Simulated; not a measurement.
# BiNaF6, r2SCAN: a self-consistent calculation at fixed positions

Program: an electronic-structure code (development build), plane waves with its own PAW datasets. The cell is disordered. It was generated, and needn't be a real material.

## Input

Lengths are in Å, energies in eV and positions fractional. Keys for the starting density, mixing and convergence are left out.

```yaml
crystal:
  lattice:
    - [4.697278, -0.772814, 1.015433]
    - [-0.500057, 5.170348, -0.558569]
    - [0.025854, -0.193964, 5.602189]
  atoms:
    - { symbol: Bi, position: [0.070277, 0.264723, 0.547002] }
    - { symbol: Na, position: [0.735767, 0.676234, 0.090607] }
    - { symbol: F, position: [0.04634, 0.27834, 0.040049] }
    - { symbol: F, position: [0.56622, 0.114388, 0.383479] }
    - { symbol: F, position: [0.617539, 0.482916, 0.613485] }
    - { symbol: F, position: [0.600489, 0.865177, 0.686778] }
    - { symbol: F, position: [0.258259, 0.012229, 0.847228] }
    - { symbol: F, position: [0.248461, 0.800119, 0.516048] }
kpoints:
  mp_grid: { grid: [4, 4, 4], shift: [0.5, 0.0, 0.0] }
magnetization:
  spin_polarized: false
scf:
  occupations: { method: fermi_dirac }
  lower_state_search: "off"
hamiltonian:
  pseudopotentials: { kind: paw }
  xc: r2scan
basis:
  ecutwfc: 500
```

## Result

- Free energy: -18750.1027 eV per cell, -2343.7628 eV per atom (its zero depends on the PAW datasets)
- Energy extrapolated to zero smearing: -18750.0228 eV per cell
- Valence electrons: 66
- k-points at the start of the run: 32
- Spin: not polarised

Electrons near each atom are the smooth valence density's integral over a sphere (radii in Å: Bi 1.40, Na 1.40, F 0.96). The spheres may overlap, only waves up to 11 Å⁻¹ are summed, and the values aren't ionic charges.

| Atom | Electrons |
|---|---|
| Bi 1 | 12.12 |
| Na 2 | 8.04 |
| F 3 | 6.59 |
| F 4 | 6.60 |
| F 5 | 6.58 |
| F 6 | 6.52 |
| F 7 | 6.50 |
| F 8 | 6.60 |

Long-wave Fourier components of the smooth valence density, as the integral over the cell of the density times exp(-iG·r), in electrons:

| h k l | d, Å | Re | Im |
|---|---|---|---|
| 0 0 1 | 5.449 | -13.2 | 9.45 |
| 0 1 0 | 5.008 | 5.59 | -5.01 |
| 1 0 0 | 4.600 | -0.94 | -0.90 |
| 1 -1 0 | 3.908 | 2.62 | 4.10 |
| 1 0 1 | 3.897 | 11.9 | 2.01 |
| 0 1 -1 | 3.860 | 0.27 | 0.82 |
| 1 -1 1 | 3.588 | 9.30 | -0.82 |
| 0 1 1 | 3.537 | -3.57 | 7.39 |
| 1 0 -1 | 3.227 | 0.66 | 6.56 |
| 1 1 0 | 3.032 | -10.8 | -21.4 |
| 1 -1 -1 | 2.879 | 10.5 | -5.08 |
| 1 1 1 | 2.734 | 0.82 | -1.63 |
| 0 0 2 | 2.725 | 14.2 | -12.0 |
| 1 1 -1 | 2.572 | -16.9 | -5.74 |

This state isn't known to be the ground state.
